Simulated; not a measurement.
# Y2Si4Pt4, PBE: a self-consistent calculation at fixed positions

Program: an electronic-structure code (development build), plane waves with its own PAW datasets. The cell is strained, with displaced atoms. It was generated, and needn't be a real material.

## Input

Lengths are in Å, energies in eV and positions fractional. Keys for the starting density, mixing and convergence are left out.

```yaml
crystal:
  lattice:
    - [-2.140676, 6.217241, 4.823161]
    - [4.244828, -0.037977, 0.032818]
    - [2.064722, 2.146647, -4.949781]
  atoms:
    - { symbol: "Y", position: [0.999056, 0.010923, 0.99727] }
    - { symbol: "Y", position: [0.503405, 0.010979, 0.503903] }
    - { symbol: Si, position: [0.195751, 0.399495, 0.442291] }
    - { symbol: Si, position: [0.687684, 0.380407, 0.9257] }
    - { symbol: Si, position: [0.311426, 0.624821, 0.056099] }
    - { symbol: Si, position: [0.81458, 0.650657, 0.564338] }
    - { symbol: Pt, position: [0.382197, 0.24522, 0.875375] }
    - { symbol: Pt, position: [0.875257, 0.25352, 0.378976] }
    - { symbol: Pt, position: [0.130385, 0.751573, 0.631382] }
    - { symbol: Pt, position: [0.642567, 0.758186, 0.128935] }
kpoints:
  mp_grid: { grid: [3, 5, 4], shift: [0.0, 0.5, 0.5] }
magnetization:
  spin_polarized: false
scf:
  occupations: { method: fermi_dirac }
  lower_state_search: "off"
hamiltonian:
  pseudopotentials: { kind: paw }
  xc: pbe
basis:
  ecutwfc: 420
```

## Result

- Free energy: -60342.7609 eV per cell, -6034.2761 eV per atom (its zero depends on the PAW datasets)
- Energy extrapolated to zero smearing: -60342.6761 eV per cell
- Valence electrons: 110
- k-points at the start of the run: 30
- Spin: not polarised

Electrons near each atom are the smooth valence density's integral over a sphere (radii in Å: Y 1.40, Si 1.40, Pt 1.40). The spheres may overlap, only waves up to 11 Å⁻¹ are summed, and the values aren't ionic charges.

| Atom | Electrons |
|---|---|
| Y 1 | 8.81 |
| Y 2 | 8.82 |
| Si 3 | 3.76 |
| Si 4 | 3.85 |
| Si 5 | 3.75 |
| Si 6 | 3.88 |
| Pt 7 | 17.27 |
| Pt 8 | 17.22 |
| Pt 9 | 17.27 |
| Pt 10 | 17.22 |

Long-wave Fourier components of the smooth valence density, as its integral over the cell times exp(-iG·r), in electrons:

| h k l | d, Å | Re | Im |
|---|---|---|---|
| 1 0 0 | 7.616 | 0.36 | 1.53 |
| 0 0 1 | 5.246 | -0.13 | 1.14 |
| 1 0 -1 | 4.932 | -42.9 | 1.39 |
| 0 1 0 | 3.920 | 9.06 | -0.48 |
| 1 0 1 | 3.891 | 9.97 | -0.31 |
| 1 -1 -1 | 3.877 | 7.98 | 0.62 |
| 2 0 0 | 3.808 | 5.44 | 0.26 |
| 1 -1 0 | 3.761 | -0.49 | -0.85 |
| 0 1 1 | 3.691 | 0.92 | 0.38 |
| 2 0 -1 | 3.528 | -0.69 | -2.20 |
| 1 1 0 | 3.262 | -0.90 | 1.63 |
| 2 -1 -1 | 3.259 | 0.47 | 2.12 |
| 2 -1 0 | 3.005 | -28.6 | 4.45 |
| 1 1 1 | 2.952 | -28.5 | 2.45 |

This state isn't known to be the ground state.
